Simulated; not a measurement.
# SnB2Te6Mg, a composed functional: a self-consistent calculation at fixed positions

Program: an electronic-structure code (development build), plane waves with its own PAW datasets. The cell is a known structure type with other elements put in, at an estimated volume. It was generated, and needn't be a real material.

## Input

Lengths are in Å, energies in eV and positions fractional. Keys for the starting density, mixing and convergence are left out.

```yaml
crystal:
  lattice:
    - [3.218556, 5.5747, 0.0]
    - [-3.218556, 5.5747, 0.0]
    - [-3.218556, 1.858229, 6.805902]
  atoms:
    - { symbol: Sn, position: [0.5, 0.0, 0.5] }
    - { symbol: B, position: [0.27, 0.46, 0.81] }
    - { symbol: B, position: [0.73, 0.54, 0.19] }
    - { symbol: Te, position: [0.524, 0.243, 0.735] }
    - { symbol: Te, position: [0.233, 0.789, 0.735] }
    - { symbol: Te, position: [0.978, 0.498, 0.735] }
    - { symbol: Te, position: [0.476, 0.757, 0.265] }
    - { symbol: Te, position: [0.767, 0.211, 0.265] }
    - { symbol: Te, position: [0.022, 0.502, 0.265] }
    - { symbol: Mg, position: [0.0, 0.0, 0.0] }
kpoints:
  mp_grid: { grid: [4, 4, 3], shift: [0.0, 0.5, 0.5] }
magnetization:
  spin_polarized: false
scf:
  occupations: { method: fermi_dirac }
  lower_state_search: "off"
hamiltonian:
  pseudopotentials: { kind: paw }
  xc: { exchange: rpw86, correlation: pbe }
basis:
  ecutwfc: 420
```

## Result

- Free energy: -50501.8629 eV per cell, -5050.1863 eV per atom (its zero depends on the PAW datasets)
- Energy extrapolated to zero smearing: -50501.8128 eV per cell
- Valence electrons: 126
- k-points at the start of the run: 24
- Spin: not polarised

Electrons near each atom are the smooth valence density's integral over a sphere (radii in Å: Sn 1.40, B 1.15, Te 1.40, Mg 1.40). The spheres may overlap, only waves up to 11 Å⁻¹ are summed, and the values aren't ionic charges.

| Atom | Electrons |
|---|---|
| Sn 1 | 12.27 |
| B 2 | 4.14 |
| B 3 | 4.14 |
| Te 4 | 14.55 |
| Te 5 | 14.55 |
| Te 6 | 14.55 |
| Te 7 | 14.55 |
| Te 8 | 14.55 |
| Te 9 | 14.55 |
| Mg 10 | 8.90 |

Long-wave Fourier components of the smooth valence density, as its integral over the cell times exp(-iG·r), in electrons:

| h k l | d, Å | Re | Im |
|---|---|---|---|
| 0 0 1 | 6.806 | -9.23 | 0.00 |
| 0 1 1 | 5.378 | -0.50 | 0.00 |
| 1 0 0 | 5.378 | -0.51 | 0.00 |
| 1 1 0 | 5.378 | -0.50 | 0.00 |
| 0 1 0 | 4.893 | -3.16 | 0.00 |
| 1 0 -1 | 4.893 | -3.16 | 0.00 |
| 1 1 1 | 4.893 | -3.16 | 0.00 |
| 0 1 2 | 3.765 | 36.0 | 0.00 |
| 1 1 -1 | 3.765 | 36.0 | 0.00 |
| 1 0 1 | 3.765 | 36.0 | 0.00 |
| 0 0 2 | 3.403 | -47.5 | 0.00 |
| 0 1 -1 | 3.294 | -2.84 | 0.00 |
| 1 0 -2 | 3.294 | -2.85 | 0.00 |
| 1 1 2 | 3.294 | -2.85 | 0.00 |

This state isn't known to be the ground state.
